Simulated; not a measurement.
# LiIrF6, PBE with spin-orbit coupling: a self-consistent calculation at fixed positions

Program: an electronic-structure code (development build), plane waves with its own PAW datasets. The cell matches entry 1531409 of the Crystallography Open Database, at 0.985 times its volume per atom.

## Input

Lengths are in Å, energies in eV and positions fractional. Keys for the starting density, mixing and convergence are left out.

```yaml
crystal:
  lattice:
    - [2.517566, 4.360552, 0.0]
    - [-2.517566, 4.360552, 0.0]
    - [-2.517566, 1.453514, 4.518356]
  atoms:
    - { symbol: Li, position: [0.5, 0.0, 0.5] }
    - { symbol: Ir, position: [0.0, 0.0, 0.0] }
    - { symbol: F, position: [0.238, 0.1248, 0.7609] }
    - { symbol: F, position: [0.6372, 0.4771, 0.7609] }
    - { symbol: F, position: [0.8857, 0.8763, 0.7609] }
    - { symbol: F, position: [0.762, 0.8752, 0.2391] }
    - { symbol: F, position: [0.3628, 0.5229, 0.2391] }
    - { symbol: F, position: [0.1143, 0.1237, 0.2391] }
kpoints:
  mp_grid: { grid: [4, 5, 4], shift: [0.5, 0.5, 0.5] }
magnetization:
  noncollinear: true
  spin_orbit: true
scf:
  occupations: { method: fermi_dirac }
hamiltonian:
  pseudopotentials: { kind: paw_fr }
  xc: pbe
basis:
  ecutwfc: 420
```

## Result

- Free energy: -17020.8991 eV per cell, -2127.6124 eV per atom (its zero depends on the PAW datasets)
- Energy extrapolated to zero smearing: -17020.8515 eV per cell
- Valence electrons: 62
- k-points at the start of the run: 40
- Spin: spinor wavefunctions, with every site's spin moment under 0.01 μB

Electrons near each atom are the smooth valence density's integral over a sphere (radii in Å: Li 1.40, Ir 1.40, F 0.96). The spheres may overlap, only waves up to 11 Å⁻¹ are summed, and the values aren't ionic charges.

| Atom | Electrons |
|---|---|
| Li 1 | 3.33 |
| Ir 2 | 17.12 |
| F 3 | 6.74 |
| F 4 | 6.74 |
| F 5 | 6.74 |
| F 6 | 6.74 |
| F 7 | 6.74 |
| F 8 | 6.74 |

Long-wave Fourier components of the smooth valence density, as its integral over the cell times exp(-iG·r), in electrons:

| h k l | d, Å | Re | Im |
|---|---|---|---|
| 0 0 1 | 4.518 | 13.1 | 0.00 |
| 1 1 0 | 4.151 | 12.2 | 0.00 |
| 0 1 1 | 4.151 | 12.2 | 0.00 |
| 1 0 0 | 4.151 | 12.2 | 0.00 |
| 0 1 0 | 3.667 | 18.3 | 0.00 |
| 1 1 1 | 3.667 | 18.3 | 0.00 |
| 1 0 -1 | 3.667 | 18.3 | 0.00 |
| 0 1 2 | 2.676 | 6.14 | 0.00 |
| 1 1 -1 | 2.676 | 6.14 | 0.00 |
| 1 0 1 | 2.676 | 6.14 | 0.00 |
| 1 2 1 | 2.518 | -3.90 | 0.00 |
| 1 -1 -1 | 2.518 | -3.90 | 0.00 |
| 2 1 0 | 2.518 | -3.90 | 0.00 |
| 0 1 -1 | 2.302 | 4.45 | 0.00 |

A later search on this cell and these settings reached a state 3.5 meV per atom lower, so the state above isn't the ground state.
